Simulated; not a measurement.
# Se6Al4, r2SCAN: a self-consistent calculation at fixed positions

Program: an electronic-structure code (development build), plane waves with its own PAW datasets. The cell is a crystal's, with a point defect. It was generated, and needn't be a real material. It carries a charge of -2 e.

## Input

Lengths are in Å, energies in eV and positions fractional. Keys for the starting density, mixing and convergence are left out.

```yaml
crystal:
  lattice:
    - [0.003231, 6.678514, -0.00387]
    - [5.79209, -3.336453, 0.007175]
    - [3.745423, 0.005419, -6.209405]
  atoms:
    - { symbol: Se, position: [0.746012, 0.339888, 0.99467] }
    - { symbol: Se, position: [0.576467, 0.326005, 0.498668] }
    - { symbol: Al, position: [0.083516, 0.005318, 0.995057] }
    - { symbol: Se, position: [0.917098, 0.0002, 0.499892] }
    - { symbol: Se, position: [0.412478, 0.649936, 0.00878] }
    - { symbol: Se, position: [0.252911, 0.665314, 0.503806] }
    - { symbol: Al, position: [0.465384, 0.083197, 0.882019] }
    - { symbol: Al, position: [0.6218, 0.083436, 0.377716] }
    - { symbol: Se, position: [0.128408, 0.413878, 0.875798] }
    - { symbol: Al, position: [0.287293, 0.402221, 0.38157] }
kpoints:
  mp_grid: { grid: [3, 4, 3], shift: [0.0, 0.5, 0.5] }
magnetization:
  spin_polarized: false
scf:
  occupations: { method: gaussian, width: 0.029 }
  lower_state_search: "off"
hamiltonian:
  pseudopotentials: { kind: paw }
  xc: r2scan
total_charge: -2
basis:
  ecutwfc: 500
```

## Result

- Free energy: -35016.1920 eV per cell, -3501.6192 eV per atom (its zero depends on the PAW datasets)
- Energy extrapolated to zero smearing: -35016.1912 eV per cell
- Valence electrons: 110
- k-points at the start of the run: 18
- Spin: not polarised

Electrons near each atom are the smooth valence density's integral over a sphere (radii in Å: Se 1.40, Al 1.40). The spheres may overlap, only waves up to 11 Å⁻¹ are summed, and the values aren't ionic charges.

| Atom | Electrons |
|---|---|
| Se 1 | 15.41 |
| Se 2 | 15.43 |
| Al 3 | 2.19 |
| Se 4 | 15.27 |
| Se 5 | 15.42 |
| Se 6 | 15.42 |
| Al 7 | 2.48 |
| Al 8 | 2.48 |
| Se 9 | 15.56 |
| Al 10 | 2.53 |

Long-wave Fourier components of the smooth valence density, as the integral over the cell of the density times exp(-iG·r), in electrons:

| h k l | d, Å | Re | Im |
|---|---|---|---|
| 0 0 1 | 6.213 | -3.34 | 8.68 |
| 1 0 0 | 5.542 | -4.92 | -5.79 |
| 1 -1 0 | 5.541 | -13.4 | 19.7 |
| 0 1 1 | 5.501 | -16.7 | -12.1 |
| 0 1 0 | 4.964 | -23.3 | -10.4 |
| 1 0 1 | 4.898 | 2.88 | 6.68 |
| 1 -1 -1 | 4.890 | -4.79 | 15.7 |
| 1 -1 1 | 3.648 | -17.4 | 9.28 |
| 1 0 -1 | 3.646 | -9.38 | -6.99 |
| 0 1 2 | 3.596 | -2.20 | -9.92 |
| 1 1 1 | 3.345 | -18.1 | -36.0 |
| 1 -2 -1 | 3.342 | -20.1 | -35.7 |
| 2 -1 0 | 3.339 | 37.4 | 18.9 |
| 0 1 -1 | 3.163 | -23.4 | 2.33 |

This state isn't known to be the ground state.
